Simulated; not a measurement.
# RbHg4Sb3, PBE: a self-consistent calculation at fixed positions

Program: an electronic-structure code (development build), plane waves with its own PAW datasets. The cell is disordered. It was generated, and needn't be a real material.

## Input

Lengths are in Å, energies in eV and positions fractional. Keys for the starting density, mixing and convergence are left out.

```yaml
crystal:
  lattice:
    - [6.631682, 0.46471, 0.416604]
    - [0.774924, 6.635821, 0.141414]
    - [-1.684471, -0.220613, 6.266906]
  atoms:
    - { symbol: Rb, position: [0.793041, 0.853707, 0.809268] }
    - { symbol: Hg, position: [0.962944, 0.321285, 0.727363] }
    - { symbol: Hg, position: [0.279803, 0.034708, 0.101184] }
    - { symbol: Hg, position: [0.427706, 0.329692, 0.829729] }
    - { symbol: Hg, position: [0.917925, 0.052943, 0.338412] }
    - { symbol: Sb, position: [0.274087, 0.736488, 0.585316] }
    - { symbol: Sb, position: [0.508884, 0.361271, 0.358775] }
    - { symbol: Sb, position: [0.96708, 0.500636, 0.273965] }
kpoints:
  mp_grid: { grid: [3, 3, 3], shift: [0.5, 0.5, 0.5] }
magnetization:
  spin_polarized: false
scf:
  occupations: { method: fermi_dirac }
  lower_state_search: "off"
hamiltonian:
  pseudopotentials: { kind: paw }
  xc: pbe
basis:
  ecutwfc: 420
```

## Result

- Free energy: -77973.9374 eV per cell, -9746.7422 eV per atom (its zero depends on the PAW datasets)
- Energy extrapolated to zero smearing: -77973.8519 eV per cell
- Valence electrons: 134
- k-points at the start of the run: 14
- Spin: not polarised

Electrons near each atom are the smooth valence density's integral over a sphere (radii in Å: Rb 1.40, Hg 1.40, Sb 1.40). The spheres may overlap, only waves up to 11 Å⁻¹ are summed, and the values aren't ionic charges.

| Atom | Electrons |
|---|---|
| Rb 1 | 7.46 |
| Hg 2 | 18.52 |
| Hg 3 | 18.50 |
| Hg 4 | 18.50 |
| Hg 5 | 18.54 |
| Sb 6 | 12.94 |
| Sb 7 | 12.88 |
| Sb 8 | 12.88 |

Long-wave Fourier components of the smooth valence density, as its integral over the cell times exp(-iG·r), in electrons:

| h k l | d, Å | Re | Im |
|---|---|---|---|
| 0 1 0 | 6.566 | -0.17 | -32.7 |
| 1 0 0 | 6.418 | 13.2 | -15.0 |
| 0 0 1 | 6.361 | -7.76 | -2.07 |
| 1 1 0 | 5.072 | 11.7 | -1.23 |
| 1 0 -1 | 5.038 | -14.7 | -0.71 |
| 0 1 -1 | 4.583 | 7.49 | 8.44 |
| 0 1 1 | 4.554 | 13.5 | -23.1 |
| 1 1 -1 | 4.316 | -21.8 | -1.18 |
| 1 -1 0 | 4.223 | 3.94 | -7.27 |
| 1 0 1 | 4.132 | -7.77 | -17.8 |
| 1 -1 -1 | 3.740 | 25.1 | -16.4 |
| 1 1 1 | 3.689 | -28.3 | -9.80 |
| 1 -1 1 | 3.332 | -4.12 | -20.2 |
| 0 2 0 | 3.283 | 4.29 | 19.9 |

This state isn't known to be the ground state.
